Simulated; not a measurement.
# AuGa3, a composed functional: a self-consistent calculation at fixed positions

Program: an electronic-structure code (development build), plane waves with its own PAW datasets. The cell is a known structure type with other elements put in, at an estimated volume. It was generated, and needn't be a real material.

## Input

Lengths are in Å, energies in eV and positions fractional. Keys for the starting density, mixing and convergence are left out.

```yaml
crystal:
  lattice:
    - [0.0, 3.821402, 0.0]
    - [3.821402, 0.0, 0.0]
    - [1.910701, 1.910701, -4.423632]
  atoms:
    - { symbol: Au, position: [0.0, 0.0, 0.0] }
    - { symbol: Ga, position: [0.5, 0.5, 0.0] }
    - { symbol: Ga, position: [0.25, 0.75, 0.5] }
    - { symbol: Ga, position: [0.75, 0.25, 0.5] }
kpoints:
  mp_grid: { grid: [3, 3, 3], shift: [0, 0, 0] }
magnetization:
  spin_polarized: false
scf:
  occupations: { method: fermi_dirac }
hamiltonian:
  pseudopotentials: { kind: paw }
  xc:
    exchange: hjs_pbesol
    correlation: pbesol
    exx: { coeff: 0.173, omega: 0.183 }
basis:
  ecutwfc: 420
```

## Result

The hybrid ran on the mesh above. Its free energy and density were then corrected to a 5×5×4 mesh, by adding the change that a PBEsol run showed between the two meshes.

- Free energy: -24288.2881 eV per cell, -6072.0720 eV per atom (its zero depends on the PAW datasets)
- Valence electrons: 58
- k-points at the start of the run: 6
- Spin: not polarised

Electrons near each atom are the smooth valence density's integral over a sphere (radii in Å: Au 1.40, Ga 1.40). The spheres may overlap, only waves up to 11 Å⁻¹ are summed, and the values aren't ionic charges.

| Atom | Electrons |
|---|---|
| Au 1 | 18.04 |
| Ga 2 | 12.10 |
| Ga 3 | 12.07 |
| Ga 4 | 12.07 |

Long-wave Fourier components of the smooth valence density, as its integral over the cell times exp(-iG·r), in electrons:

| h k l | d, Å | Re | Im |
|---|---|---|---|
| 0 0 1 | 4.424 | 4.28 | 0.00 |
| 0 1 0 | 3.508 | 3.43 | 0.00 |
| 0 1 1 | 3.508 | 3.43 | 0.00 |
| 1 0 0 | 3.508 | 3.43 | 0.00 |
| 1 0 1 | 3.508 | 3.43 | 0.00 |
| 1 1 1 | 2.702 | 2.09 | 0.00 |
| 1 -1 0 | 2.702 | 2.10 | 0.00 |
| 0 1 2 | 2.335 | 1.13 | 0.00 |
| 0 1 -1 | 2.335 | 1.14 | 0.00 |
| 1 0 2 | 2.335 | 1.13 | 0.00 |
| 1 0 -1 | 2.335 | 1.14 | 0.00 |
| 1 1 0 | 2.306 | 31.8 | 0.00 |
| 1 1 2 | 2.306 | 31.8 | 0.00 |
| 1 -1 1 | 2.306 | 31.8 | 0.00 |

This state isn't known to be the ground state.
